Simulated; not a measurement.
# PtCl4K2, a composed functional: a self-consistent calculation at fixed positions

Program: an electronic-structure code (development build), plane waves with its own PAW datasets. The cell is strained, with displaced atoms. It was generated, and needn't be a real material.

## Input

Lengths are in Å, energies in eV and positions fractional. Keys for the starting density, mixing and convergence are left out.

```yaml
crystal:
  lattice:
    - [7.018241, 0.024919, 0.015371]
    - [0.024919, 7.113069, -0.014558]
    - [0.009039, -0.008561, 4.174858]
  atoms:
    - { symbol: Pt, position: [0.500149, 0.488853, 0.498566] }
    - { symbol: Cl, position: [0.73273, 0.271016, 0.505331] }
    - { symbol: Cl, position: [0.747171, 0.742627, 0.525429] }
    - { symbol: Cl, position: [0.256522, 0.724706, 0.47773] }
    - { symbol: Cl, position: [0.247187, 0.278672, 0.514592] }
    - { symbol: K, position: [0.000127, 0.504403, 0.000815] }
    - { symbol: K, position: [0.497863, 0.974719, 0.001992] }
kpoints:
  mp_grid: { grid: [3, 3, 4], shift: [0.0, 0.0, 0.0] }
magnetization:
  spin_polarized: false
scf:
  occupations: { method: fermi_dirac }
  lower_state_search: "off"
hamiltonian:
  pseudopotentials: { kind: paw }
  xc:
    exchange: { pbe: { weight: 1.0, kappa: 1.191, mu: 0.1548 } }
    correlation: pbe
basis:
  ecutwfc: 420
```

## Result

- Free energy: -19745.3781 eV per cell, -2820.7683 eV per atom (its zero depends on the PAW datasets)
- Energy extrapolated to zero smearing: -19745.3780 eV per cell
- Valence electrons: 64
- k-points at the start of the run: 19
- Spin: not polarised

Electrons near each atom are the smooth valence density's integral over a sphere (radii in Å: Pt 1.40, Cl 1.28, K 1.40). The spheres may overlap, only waves up to 11 Å⁻¹ are summed, and the values aren't ionic charges.

| Atom | Electrons |
|---|---|
| Pt 1 | 16.99 |
| Cl 2 | 6.31 |
| Cl 3 | 6.19 |
| Cl 4 | 6.24 |
| Cl 5 | 6.25 |
| K 6 | 7.83 |
| K 7 | 7.81 |

Long-wave Fourier components of the smooth valence density, as its integral over the cell times exp(-iG·r), in electrons:

| h k l | d, Å | Re | Im |
|---|---|---|---|
| 0 1 0 | 7.113 | -19.6 | 0.41 |
| 1 0 0 | 7.018 | -17.2 | -0.12 |
| 1 1 0 | 5.013 | 0.96 | 1.10 |
| 1 -1 0 | 4.978 | 1.03 | 0.48 |
| 0 0 1 | 4.175 | -20.4 | 0.48 |
| 0 1 -1 | 3.607 | 14.1 | 1.91 |
| 1 0 1 | 3.595 | 12.0 | 0.08 |
| 0 1 1 | 3.594 | 14.9 | 1.98 |
| 1 0 -1 | 3.581 | 14.0 | -0.23 |
| 0 2 0 | 3.556 | 6.93 | 4.15 |
| 2 0 0 | 3.509 | 6.81 | -0.76 |
| 1 1 1 | 3.208 | -21.9 | -3.66 |
| 1 -1 1 | 3.208 | -21.9 | 2.31 |
| 1 1 -1 | 3.208 | -22.0 | -0.91 |

This state isn't known to be the ground state.
